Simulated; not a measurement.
# SrSn4Rh6, a composed functional: a self-consistent calculation at fixed positions

Program: an electronic-structure code (development build), plane waves with its own PAW datasets. The cell is a known structure type with other elements put in, at an estimated volume. It was generated, and needn't be a real material.

## Input

Lengths are in Å, energies in eV and positions fractional. Keys for the starting density, mixing and convergence are left out.

```yaml
crystal:
  lattice:
    - [7.498786, 0.0, 0.0]
    - [-3.749393, 6.494142, 0.0]
    - [0.0, 0.0, 3.97392]
  atoms:
    - { symbol: Sr, position: [0.0, 0.0, 0.0] }
    - { symbol: Sn, position: [0.8095, 0.1905, 0.5] }
    - { symbol: Sn, position: [0.381, 0.1905, 0.5] }
    - { symbol: Sn, position: [0.8095, 0.619, 0.5] }
    - { symbol: Rh, position: [0.5347, 0.4653, 0.0] }
    - { symbol: Rh, position: [0.9306, 0.4653, 0.0] }
    - { symbol: Rh, position: [0.5347, 0.0694, 0.0] }
    - { symbol: Sn, position: [0.3333, 0.6667, 0.0] }
    - { symbol: Rh, position: [0.2022, 0.7978, 0.5] }
    - { symbol: Rh, position: [0.5956, 0.7978, 0.5] }
    - { symbol: Rh, position: [0.2022, 0.4044, 0.5] }
kpoints:
  mp_grid: { grid: [3, 3, 5], shift: [0.0, 0.0, 0.5] }
magnetization:
  spin_polarized: false
scf:
  occupations: { method: fermi_dirac, width: 0.0168 }
  lower_state_search: "off"
hamiltonian:
  pseudopotentials: { kind: paw }
  xc: { exchange: r2scan, correlation: pbesol }
basis:
  ecutwfc: 500
```

## Result

- Free energy: -66297.5416 eV per cell, -6027.0492 eV per atom (its zero depends on the PAW datasets)
- Energy extrapolated to zero smearing: -66297.5362 eV per cell
- Valence electrons: 168
- k-points at the start of the run: 12
- Spin: not polarised

Electrons near each atom are the smooth valence density's integral over a sphere (radii in Å: Sr 1.40, Sn 1.40, Rh 1.40). The spheres may overlap, only waves up to 11 Å⁻¹ are summed, and the values aren't ionic charges.

| Atom | Electrons |
|---|---|
| Sr 1 | 8.16 |
| Sn 2 | 12.61 |
| Sn 3 | 12.61 |
| Sn 4 | 12.61 |
| Rh 5 | 16.41 |
| Rh 6 | 16.41 |
| Rh 7 | 16.41 |
| Sn 8 | 12.75 |
| Rh 9 | 16.47 |
| Rh 10 | 16.47 |
| Rh 11 | 16.47 |

Long-wave Fourier components of the smooth valence density, as its integral over the cell times exp(-iG·r), in electrons:

| h k l | d, Å | Re | Im |
|---|---|---|---|
| 1 0 0 | 6.494 | -17.6 | -3.66 |
| 0 1 0 | 6.494 | -17.6 | 3.66 |
| 1 -1 0 | 6.494 | -17.6 | 3.65 |
| 0 0 1 | 3.974 | -13.8 | 0.00 |
| 1 1 0 | 3.749 | -6.91 | 0.00 |
| 1 -2 0 | 3.749 | -6.91 | 0.01 |
| 2 -1 0 | 3.749 | -6.91 | 0.01 |
| 0 1 1 | 3.390 | -8.88 | -7.60 |
| 0 1 -1 | 3.390 | -8.88 | -7.60 |
| 1 0 1 | 3.390 | -8.88 | 7.60 |
| 1 0 -1 | 3.390 | -8.88 | 7.60 |
| 1 -1 1 | 3.390 | -8.88 | -7.60 |
| 1 -1 -1 | 3.390 | -8.88 | -7.60 |
| 2 0 0 | 3.247 | 1.90 | 3.41 |

This state isn't known to be the ground state.
